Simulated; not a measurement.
# La4P2Zn10, r2SCAN: a self-consistent calculation at fixed positions

Program: an electronic-structure code (development build), plane waves with its own PAW datasets. The cell is a known structure type with other elements put in, at an estimated volume, with no exact symmetry. It was generated, and needn't be a real material.

## Input

Lengths are in Å, energies in eV and positions fractional. Keys for the starting density, mixing and convergence are left out.

```yaml
crystal:
  lattice:
    - [4.34094152, -0.04176876, -0.00370164]
    - [2.24766831, -8.06044745, -0.01918005]
    - [0.00745481, -0.01888, -8.87924711]
  atoms:
    - { symbol: La, position: [0.812071, 0.399597, 0.745576] }
    - { symbol: La, position: [0.199803, 0.626927, 0.256081] }
    - { symbol: La, position: [0.05095, 0.006191, 0.012268] }
    - { symbol: La, position: [0.957802, 0.000349, 0.485314] }
    - { symbol: P, position: [0.483564, 0.117023, 0.783046] }
    - { symbol: P, position: [0.535237, 0.847953, 0.230213] }
    - { symbol: Zn, position: [0.180878, 0.61783, 0.908532] }
    - { symbol: Zn, position: [0.74914, 0.399877, 0.354951] }
    - { symbol: Zn, position: [0.900701, 0.382672, 0.102405] }
    - { symbol: Zn, position: [0.176188, 0.655538, 0.587417] }
    - { symbol: Zn, position: [0.284624, 0.329554, 0.949867] }
    - { symbol: Zn, position: [0.662997, 0.69348, 0.472228] }
    - { symbol: Zn, position: [0.614376, 0.702485, 0.00127] }
    - { symbol: Zn, position: [0.348236, 0.314663, 0.536844] }
    - { symbol: Zn, position: [0.632652, 0.787699, 0.717057] }
    - { symbol: Zn, position: [0.372958, 0.203884, 0.21311] }
kpoints:
  mp_grid: { grid: [4, 3, 2], shift: [0.0, 0.0, 0.5] }
magnetization:
  spin_polarized: false
scf:
  occupations: { method: fermi_dirac }
  lower_state_search: "off"
hamiltonian:
  pseudopotentials: { kind: paw }
  xc: r2scan
basis:
  ecutwfc: 500
```

## Result

- Free energy: -59839.5592 eV per cell, -3739.9724 eV per atom (its zero depends on the PAW datasets)
- Energy extrapolated to zero smearing: -59839.4461 eV per cell
- Valence electrons: 174
- k-points at the start of the run: 12
- Spin: not polarised

Electrons near each atom are the smooth valence density's integral over a sphere (radii in Å: La 1.40, P 1.39, Zn 1.40). The spheres may overlap, only waves up to 11 Å⁻¹ are summed, and the values aren't ionic charges.

| Atom | Electrons |
|---|---|
| La 1 | 8.34 |
| La 2 | 8.44 |
| La 3 | 8.24 |
| La 4 | 8.16 |
| P 5 | 4.52 |
| P 6 | 4.71 |
| Zn 7 | 11.53 |
| Zn 8 | 11.44 |
| Zn 9 | 11.77 |
| Zn 10 | 11.54 |
| Zn 11 | 11.98 |
| Zn 12 | 11.74 |
| Zn 13 | 11.63 |
| Zn 14 | 11.31 |
| Zn 15 | 11.34 |
| Zn 16 | 11.27 |

Long-wave Fourier components of the smooth valence density, as its integral over the cell times exp(-iG·r), in electrons:

| h k l | d, Å | Re | Im |
|---|---|---|---|
| 0 0 1 | 8.879 | 3.06 | -1.24 |
| 0 1 0 | 8.038 | -33.3 | 5.45 |
| 0 1 1 | 5.972 | -16.2 | -7.43 |
| 0 1 -1 | 5.947 | 13.6 | -7.66 |
| 0 0 2 | 4.440 | 21.2 | -2.63 |
| 1 1 0 | 4.211 | -16.8 | -2.95 |
| 1 0 0 | 4.170 | -7.05 | -4.87 |
| 0 2 0 | 4.019 | -30.2 | 1.80 |
| 0 1 2 | 3.893 | -7.41 | 0.93 |
| 0 1 -2 | 3.879 | -5.39 | 13.1 |
| 1 1 1 | 3.809 | -18.2 | -10.8 |
| 1 1 -1 | 3.801 | 2.47 | -3.08 |
| 1 0 1 | 3.775 | 8.70 | -12.0 |
| 1 0 -1 | 3.774 | 2.79 | -9.05 |

This state isn't known to be the ground state.
